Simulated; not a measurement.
# SrP2F6, PBE: a self-consistent calculation at fixed positions

Program: an electronic-structure code (development build), plane waves with its own PAW datasets. The cell is a known structure type with other elements put in, at an estimated volume. It was generated, and needn't be a real material.

## Input

Lengths are in Å, energies in eV and positions fractional. Keys for the starting density, mixing and convergence are left out.

```yaml
crystal:
  lattice:
    - [2.617166, 4.533062, 0.0]
    - [-2.617166, 4.533062, 0.0]
    - [0.0, 0.0, 5.327157]
  atoms:
    - { symbol: Sr, position: [0.0, 0.0, 0.0] }
    - { symbol: P, position: [0.33333, 0.33334, 0.5] }
    - { symbol: P, position: [0.66667, 0.66666, 0.5] }
    - { symbol: F, position: [0.3798, 0.6202, 0.3035] }
    - { symbol: F, position: [0.0, 0.3798, 0.3035] }
    - { symbol: F, position: [0.6202, 0.0, 0.3035] }
    - { symbol: F, position: [0.0, 0.6202, 0.6965] }
    - { symbol: F, position: [0.6202, 0.3798, 0.6965] }
    - { symbol: F, position: [0.3798, 0.0, 0.6965] }
kpoints:
  mp_grid: { grid: [4, 4, 4], shift: [0.0, 0.0, 0.0] }
magnetization:
  spin_polarized: false
scf:
  occupations: { method: fermi_dirac, width: 0.01 }
  lower_state_search: "off"
hamiltonian:
  pseudopotentials: { kind: paw }
  xc: pbe
total_charge: 2
basis:
  ecutwfc: 420
```

## Result

- Free energy: -9919.3017 eV per cell, -1102.1446 eV per atom (its zero depends on the PAW datasets)
- Energy extrapolated to zero smearing: -9919.3017 eV per cell
- Valence electrons: 60
- k-points at the start of the run: 13
- Spin: not polarised

Electrons near each atom are the smooth valence density's integral over a sphere (radii in Å: Sr 1.40, P 1.39, F 0.96). The spheres may overlap, only waves up to 11 Å⁻¹ are summed, and the values aren't ionic charges.

| Atom | Electrons |
|---|---|
| Sr 1 | 7.87 |
| P 2 | 4.88 |
| P 3 | 4.88 |
| F 4 | 6.70 |
| F 5 | 6.70 |
| F 6 | 6.70 |
| F 7 | 6.70 |
| F 8 | 6.70 |
| F 9 | 6.70 |

Long-wave Fourier components of the smooth valence density, as its integral over the cell times exp(-iG·r), in electrons:

| h k l | d, Å | Re | Im |
|---|---|---|---|
| 0 0 1 | 5.327 | -12.0 | 0.00 |
| 0 1 0 | 4.533 | -1.88 | 0.00 |
| 1 0 0 | 4.533 | -1.88 | 0.00 |
| 1 1 0 | 4.533 | -1.88 | 0.00 |
| 0 1 1 | 3.452 | 9.04 | 0.00 |
| 0 1 -1 | 3.452 | 9.04 | 0.00 |
| 1 0 1 | 3.452 | 9.04 | 0.00 |
| 1 0 -1 | 3.452 | 9.04 | 0.00 |
| 1 1 1 | 3.452 | 9.04 | 0.00 |
| 1 1 -1 | 3.452 | 9.04 | 0.00 |
| 0 0 2 | 2.664 | -17.4 | 0.00 |
| 1 2 0 | 2.617 | -7.91 | 0.00 |
| 1 -1 0 | 2.617 | -7.91 | 0.00 |
| 2 1 0 | 2.617 | -7.91 | 0.00 |

This state isn't known to be the ground state.
